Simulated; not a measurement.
# Cr4Sb4F6PdZn, a composed functional: a self-consistent calculation at fixed positions

Program: an electronic-structure code (development build), plane waves with its own PAW datasets. The cell is a stack of two films. It was generated, and needn't be a real material.

## Input

Lengths are in Å, energies in eV and positions fractional. Keys for the starting density, mixing and convergence are left out.

```yaml
crystal:
  lattice:
    - [4.512321, 0.002856, -0.003007]
    - [-0.003414, -5.388002, 0.00085]
    - [-0.007587, -0.001796, 11.402881]
  atoms:
    - { symbol: Cr, position: [0.491361, 0.353556, 0.052282] }
    - { symbol: Cr, position: [0.978756, 0.347777, 0.332844] }
    - { symbol: Cr, position: [0.449155, 0.848969, 0.048471] }
    - { symbol: Cr, position: [0.964805, 0.845457, 0.331383] }
    - { symbol: Sb, position: [0.974067, 0.603435, 0.141768] }
    - { symbol: Sb, position: [0.462325, 0.580323, 0.431258] }
    - { symbol: Sb, position: [0.449016, 0.096932, 0.244757] }
    - { symbol: Sb, position: [0.947127, 0.113948, 0.520212] }
    - { symbol: F, position: [0.459399, 0.85655, 0.795066] }
    - { symbol: F, position: [0.94713, 0.698374, 0.657664] }
    - { symbol: F, position: [0.006943, 0.975314, 0.890787] }
    - { symbol: F, position: [0.144788, 0.447282, 0.897198] }
    - { symbol: F, position: [0.183706, 0.198473, 0.688106] }
    - { symbol: F, position: [0.620651, 0.317884, 0.796621] }
    - { symbol: Pd, position: [0.309573, 0.144556, 0.847804] }
    - { symbol: Zn, position: [0.817007, 0.638766, 0.840875] }
kpoints:
  mp_grid: { grid: [4, 4, 2], shift: [0.5, 0.0, 0.0] }
magnetization:
  spin_polarized: false
scf:
  occupations: { method: fermi_dirac }
  lower_state_search: "off"
hamiltonian:
  pseudopotentials: { kind: paw }
  xc:
    exchange: { pbe: { weight: 1.0, kappa: 0.575, mu: 0.2185 } }
    correlation: lyp
basis:
  ecutwfc: 420
```

## Result

- Free energy: -54505.3778 eV per cell, -3406.5861 eV per atom (its zero depends on the PAW datasets)
- Energy extrapolated to zero smearing: -54505.0529 eV per cell
- Valence electrons: 188
- k-points at the start of the run: 16
- Spin: not polarised

Electrons near each atom are the smooth valence density's integral over a sphere (radii in Å: Cr 1.40, Sb 1.40, F 0.96, Pd 1.40, Zn 1.40). The spheres may overlap, only waves up to 11 Å⁻¹ are summed, and the values aren't ionic charges.

| Atom | Electrons |
|---|---|
| Cr 1 | 13.18 |
| Cr 2 | 13.52 |
| Cr 3 | 13.14 |
| Cr 4 | 13.43 |
| Sb 5 | 13.31 |
| Sb 6 | 13.01 |
| Sb 7 | 13.29 |
| Sb 8 | 13.00 |
| F 9 | 6.78 |
| F 10 | 6.61 |
| F 11 | 6.88 |
| F 12 | 6.78 |
| F 13 | 6.72 |
| F 14 | 6.81 |
| Pd 15 | 19.16 |
| Zn 16 | 11.43 |

Long-wave Fourier components of the smooth valence density, as its integral over the cell times exp(-iG·r), in electrons:

| h k l | d, Å | Re | Im |
|---|---|---|---|
| 0 0 1 | 11.403 | 19.2 | -3.76 |
| 0 0 2 | 5.701 | -12.8 | 33.1 |
| 0 1 0 | 5.388 | 2.61 | -7.29 |
| 0 1 1 | 4.872 | 4.44 | 9.39 |
| 0 1 -1 | 4.871 | -9.54 | -4.92 |
| 1 0 0 | 4.512 | 7.26 | -11.4 |
| 1 0 -1 | 4.198 | -31.6 | -9.04 |
| 1 0 1 | 4.194 | -20.1 | -13.0 |
| 0 1 2 | 3.917 | -1.19 | 6.86 |
| 0 1 -2 | 3.915 | -14.1 | 1.34 |
| 0 0 3 | 3.801 | -13.4 | -11.0 |
| 1 0 -2 | 3.541 | -13.4 | -6.99 |
| 1 0 2 | 3.536 | -6.29 | 6.40 |
| 1 -1 0 | 3.462 | 11.7 | -23.1 |

This state isn't known to be the ground state.
